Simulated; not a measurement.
# K2H8Al2, r2SCAN: a self-consistent calculation at fixed positions

Program: an electronic-structure code (development build), plane waves with its own PAW datasets. The cell is strained, with displaced atoms. It was generated, and needn't be a real material.

## Input

Lengths are in Å, energies in eV and positions fractional. Keys for the starting density, mixing and convergence are left out.

```yaml
crystal:
  lattice:
    - [-0.041249, 5.40598, -0.021794]
    - [5.397728, -0.041249, -0.011244]
    - [2.69132, 2.707717, -6.357909]
  atoms:
    - { symbol: K, position: [0.398998, 0.10127, 0.7699] }
    - { symbol: K, position: [0.623495, 0.844236, 0.243491] }
    - { symbol: H, position: [0.955682, 0.777192, 0.920084] }
    - { symbol: H, position: [0.307664, 0.18982, 0.424259] }
    - { symbol: H, position: [0.697234, 0.275751, 0.904796] }
    - { symbol: H, position: [0.750816, 0.392645, 0.420537] }
    - { symbol: H, position: [0.091972, 0.208209, 0.0954] }
    - { symbol: H, position: [0.686228, 0.845727, 0.5848] }
    - { symbol: H, position: [0.284984, 0.656373, 0.109577] }
    - { symbol: H, position: [0.226598, 0.608549, 0.558794] }
    - { symbol: Al, position: [0.867797, 0.660174, 0.687688] }
    - { symbol: Al, position: [0.121016, 0.366496, 0.251889] }
kpoints:
  mp_grid: { grid: [4, 4, 3], shift: [0.5, 0.0, 0.5] }
magnetization:
  spin_polarized: false
scf:
  occupations: { method: fermi_dirac }
  lower_state_search: "off"
hamiltonian:
  pseudopotentials: { kind: paw }
  xc: r2scan
basis:
  ecutwfc: 500
```

## Result

- Free energy: -4293.4623 eV per cell, -357.7885 eV per atom (its zero depends on the PAW datasets)
- Energy extrapolated to zero smearing: -4293.4623 eV per cell
- Valence electrons: 32
- k-points at the start of the run: 24
- Spin: not polarised

Electrons near each atom are the smooth valence density's integral over a sphere (radii in Å: K 1.40, H 0.66, Al 1.40). The spheres may overlap, only waves up to 11 Å⁻¹ are summed, and the values aren't ionic charges.

| Atom | Electrons |
|---|---|
| K 1 | 7.86 |
| K 2 | 7.85 |
| H 3 | 0.59 |
| H 4 | 0.62 |
| H 5 | 0.60 |
| H 6 | 0.62 |
| H 7 | 0.67 |
| H 8 | 0.70 |
| H 9 | 0.73 |
| H 10 | 0.62 |
| Al 11 | 1.84 |
| Al 12 | 2.10 |

Long-wave Fourier components of the smooth valence density, as the integral over the cell of the density times exp(-iG·r), in electrons:

| h k l | d, Å | Re | Im |
|---|---|---|---|
| 0 0 1 | 6.341 | 0.33 | -0.43 |
| 1 0 1 | 4.987 | 5.54 | -1.49 |
| 0 1 1 | 4.974 | 7.83 | 1.62 |
| 0 1 0 | 4.959 | 6.70 | 1.48 |
| 1 0 0 | 4.958 | -7.70 | 0.48 |
| 1 -1 0 | 3.849 | -0.89 | 0.27 |
| 1 1 1 | 3.790 | -1.92 | 0.12 |
| 1 0 2 | 3.343 | 7.11 | -1.87 |
| 0 1 2 | 3.335 | -3.58 | -0.23 |
| 0 1 -1 | 3.321 | -4.71 | -2.24 |
| 1 0 -1 | 3.317 | -4.36 | 0.06 |
| 1 -1 1 | 3.294 | 11.6 | -3.10 |
| 1 -1 -1 | 3.286 | -12.1 | 2.40 |
| 1 1 2 | 3.266 | 11.4 | 1.33 |

This state isn't known to be the ground state.
